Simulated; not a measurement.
# ReNiO5SSr2, r2SCAN: a self-consistent calculation at fixed positions

Program: an electronic-structure code (development build), plane waves with its own PAW datasets. The cell is a crystal's, with a point defect. It was generated, and needn't be a real material.

## Input

Lengths are in Å, energies in eV and positions fractional. Keys for the starting density, mixing and convergence are left out.

```yaml
crystal:
  lattice:
    - [-0.029608, 5.827061, -0.018667]
    - [5.880621, -0.029608, -0.020364]
    - [2.940045, 2.912053, -4.242013]
  atoms:
    - { symbol: Re, position: [0.510429, 0.50785, 0.007119] }
    - { symbol: Ni, position: [0.010342, 0.989586, 0.994122] }
    - { symbol: O, position: [0.241933, 0.306597, 0.993856] }
    - { symbol: O, position: [0.304023, 0.773828, 0.992506] }
    - { symbol: O, position: [0.775714, 0.694084, 0.007116] }
    - { symbol: S, position: [0.693794, 0.195205, 0.025323] }
    - { symbol: O, position: [0.252733, 0.220923, 0.525825] }
    - { symbol: O, position: [0.742233, 0.730244, 0.515976] }
    - { symbol: Sr, position: [0.751861, 0.240834, 0.527495] }
    - { symbol: Sr, position: [0.259414, 0.758143, 0.470413] }
kpoints:
  mp_grid: { grid: [4, 4, 4], shift: [0.5, 0.0, 0.5] }
magnetization:
  spin_polarized: false
scf:
  occupations: { method: gaussian, width: 0.0135 }
  lower_state_search: "off"
hamiltonian:
  pseudopotentials: { kind: paw }
  xc: r2scan
basis:
  ecutwfc: 500
```

## Result

- Free energy: -27588.7508 eV per cell, -2758.8751 eV per atom (its zero depends on the PAW datasets)
- Energy extrapolated to zero smearing: -27588.7505 eV per cell
- Valence electrons: 89
- k-points at the start of the run: 32
- Spin: not polarised

Electrons near each atom are the smooth valence density's integral over a sphere (radii in Å: Re 1.40, Ni 1.38, O 0.95, S 1.32, Sr 1.40). The spheres may overlap, only waves up to 11 Å⁻¹ are summed, and the values aren't ionic charges.

| Atom | Electrons |
|---|---|
| Re 1 | 14.14 |
| Ni 2 | 17.59 |
| O 3 | 5.63 |
| O 4 | 5.68 |
| O 5 | 5.70 |
| S 6 | 5.95 |
| O 7 | 5.61 |
| O 8 | 5.61 |
| Sr 9 | 8.00 |
| Sr 10 | 8.04 |

Long-wave Fourier components of the smooth valence density, as its integral over the cell times exp(-iG·r), in electrons:

| h k l | d, Å | Re | Im |
|---|---|---|---|
| 0 1 1 | 4.841 | 4.25 | 3.66 |
| 1 0 1 | 4.810 | 2.27 | -0.19 |
| 0 1 0 | 4.810 | 4.13 | 2.76 |
| 1 0 0 | 4.782 | 1.59 | -1.38 |
| 0 0 1 | 4.222 | 22.6 | 0.97 |
| 1 -1 0 | 4.160 | 23.5 | -2.67 |
| 1 1 1 | 4.118 | 21.4 | 0.09 |
| 1 -1 -1 | 2.964 | 22.3 | -2.20 |
| 1 -1 1 | 2.963 | 22.3 | 0.95 |
| 1 1 2 | 2.962 | 18.7 | -0.08 |
| 0 2 1 | 2.940 | 25.2 | 2.69 |
| 1 1 0 | 2.934 | 18.6 | -2.58 |
| 2 0 1 | 2.913 | 24.3 | -1.87 |
| 0 1 2 | 2.546 | 1.40 | 4.67 |

This state isn't known to be the ground state.
